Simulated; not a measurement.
# Al4Ag2S8, r2SCAN: a self-consistent calculation at fixed positions

Program: an electronic-structure code (development build), plane waves with its own PAW datasets. The cell is a known structure type with other elements put in, then strained and with its atoms displaced. It was generated, and needn't be a real material.

## Input

Lengths are in Å, energies in eV and positions fractional. Keys for the starting density, mixing and convergence are left out.

```yaml
crystal:
  lattice:
    - [0.141897, 5.111345, 5.055578]
    - [5.056468, 0.011084, 5.186392]
    - [4.976577, 5.162267, 0.090975]
  atoms:
    - { symbol: Al, position: [0.059875, 0.957665, 0.007088] }
    - { symbol: Al, position: [0.551475, 0.95354, 0.991111] }
    - { symbol: Al, position: [0.004739, 0.036871, 0.470661] }
    - { symbol: Al, position: [0.015158, 0.463286, 0.00436] }
    - { symbol: Ag, position: [0.39683, 0.419001, 0.280984] }
    - { symbol: Ag, position: [0.639665, 0.653035, 0.572264] }
    - { symbol: S, position: [0.287141, 0.222549, 0.184324] }
    - { symbol: S, position: [0.155888, 0.81089, 0.779318] }
    - { symbol: S, position: [0.303313, 0.247973, 0.76999] }
    - { symbol: S, position: [0.751559, 0.218935, 0.749859] }
    - { symbol: S, position: [0.780891, 0.247943, 0.223164] }
    - { symbol: S, position: [0.733769, 0.769945, 0.747705] }
    - { symbol: S, position: [0.273126, 0.755572, 0.240669] }
    - { symbol: S, position: [0.747481, 0.701633, 0.211112] }
kpoints:
  mp_grid: { grid: [3, 3, 3], shift: [0.0, 0.5, 0.0] }
magnetization:
  spin_polarized: false
scf:
  occupations: { method: fermi_dirac }
  lower_state_search: "off"
hamiltonian:
  pseudopotentials: { kind: paw }
  xc: r2scan
basis:
  ecutwfc: 500
```

## Result

- Free energy: -24623.2931 eV per cell, -1758.8066 eV per atom (its zero depends on the PAW datasets)
- Energy extrapolated to zero smearing: -24623.1963 eV per cell
- Valence electrons: 98
- k-points at the start of the run: 14
- Spin: not polarised

Electrons near each atom are the smooth valence density's integral over a sphere (radii in Å: Al 1.40, Ag 1.40, S 1.32). The spheres may overlap, only waves up to 11 Å⁻¹ are summed, and the values aren't ionic charges.

| Atom | Electrons |
|---|---|
| Al 1 | 2.39 |
| Al 2 | 2.88 |
| Al 3 | 2.19 |
| Al 4 | 2.54 |
| Ag 5 | 18.57 |
| Ag 6 | 18.31 |
| S 7 | 5.58 |
| S 8 | 5.56 |
| S 9 | 5.38 |
| S 10 | 5.40 |
| S 11 | 5.60 |
| S 12 | 5.55 |
| S 13 | 5.87 |
| S 14 | 5.78 |

Long-wave Fourier components of the smooth valence density, as its integral over the cell times exp(-iG·r), in electrons:

| h k l | d, Å | Re | Im |
|---|---|---|---|
| 1 1 1 | 5.926 | 13.1 | 1.88 |
| 0 1 0 | 5.907 | -17.7 | 5.33 |
| 0 0 1 | 5.780 | -9.00 | -8.89 |
| 1 0 0 | 5.703 | -20.8 | 3.65 |
| 1 0 1 | 5.131 | -4.30 | -1.94 |
| 1 1 0 | 5.072 | 2.17 | -1.05 |
| 0 1 1 | 4.942 | -1.78 | 2.49 |
| 0 1 -1 | 3.622 | 21.4 | -20.6 |
| 1 2 1 | 3.620 | -27.2 | 5.45 |
| 2 1 1 | 3.592 | -27.3 | 1.99 |
| 1 1 2 | 3.582 | -25.6 | -12.8 |
| 1 -1 0 | 3.537 | 28.6 | -0.04 |
| 1 0 -1 | 3.463 | 23.5 | -16.8 |
| 2 1 2 | 3.097 | 10.9 | 6.80 |

This state isn't known to be the ground state.
